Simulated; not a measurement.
# In5CoHo, PBE: a self-consistent calculation at fixed positions

Program: an electronic-structure code (development build), plane waves with its own PAW datasets. The cell is strained, with displaced atoms. It was generated, and needn't be a real material.

## Input

Lengths are in Å, energies in eV and positions fractional. Keys for the starting density, mixing and convergence are left out.

```yaml
crystal:
  lattice:
    - [4.506326, 0.043279, 0.039943]
    - [0.043279, 4.516562, -0.009374]
    - [0.065102, -0.015278, 7.354078]
  atoms:
    - { symbol: In, position: [0.054613, 0.53266, 0.313484] }
    - { symbol: In, position: [0.467437, 0.000193, 0.317944] }
    - { symbol: In, position: [0.015091, 0.492158, 0.739741] }
    - { symbol: In, position: [0.571443, 0.053939, 0.69995] }
    - { symbol: Co, position: [0.949084, 0.006639, 0.458381] }
    - { symbol: In, position: [0.497457, 0.540843, 0.011898] }
    - { symbol: Ho, position: [0.983623, 0.029964, 0.995222] }
kpoints:
  mp_grid: { grid: [4, 4, 3], shift: [0.0, 0.0, 0.0] }
magnetization:
  spin_polarized: false
scf:
  occupations: { method: fermi_dirac }
  lower_state_search: "off"
hamiltonian:
  pseudopotentials: { kind: paw }
  xc: pbe
basis:
  ecutwfc: 420
```

## Result

- Free energy: -44432.3709 eV per cell, -6347.4816 eV per atom (its zero depends on the PAW datasets)
- Energy extrapolated to zero smearing: -44432.0173 eV per cell
- Valence electrons: 103
- k-points at the start of the run: 26
- Spin: not polarised

Electrons near each atom are the smooth valence density's integral over a sphere (radii in Å: In 1.40, Co 1.39, Ho 1.40). The spheres may overlap, only waves up to 11 Å⁻¹ are summed, and the values aren't ionic charges.

| Atom | Electrons |
|---|---|
| In 1 | 11.64 |
| In 2 | 11.69 |
| In 3 | 11.58 |
| In 4 | 11.62 |
| Co 5 | 16.85 |
| In 6 | 11.59 |
| Ho 7 | 19.11 |

Long-wave Fourier components of the smooth valence density, as its integral over the cell times exp(-iG·r), in electrons:

| h k l | d, Å | Re | Im |
|---|---|---|---|
| 0 0 1 | 7.353 | 1.56 | -3.10 |
| 0 1 0 | 4.516 | 21.5 | -3.03 |
| 1 0 0 | 4.505 | 21.5 | 4.30 |
| 1 0 1 | 3.872 | -10.4 | -2.91 |
| 0 1 -1 | 3.856 | -14.5 | 3.68 |
| 0 1 1 | 3.841 | -4.25 | -3.36 |
| 1 0 -1 | 3.811 | 2.16 | -1.18 |
| 0 0 2 | 3.677 | 8.25 | 13.3 |
| 1 1 0 | 3.221 | 6.16 | 9.10 |
| 1 -1 0 | 3.159 | 1.94 | 12.2 |
| 1 1 1 | 2.960 | 14.2 | -12.0 |
| 1 1 -1 | 2.940 | 18.8 | -5.59 |
| 1 -1 1 | 2.919 | 16.0 | -2.66 |
| 1 -1 -1 | 2.886 | 18.0 | 5.53 |

This state isn't known to be the ground state.
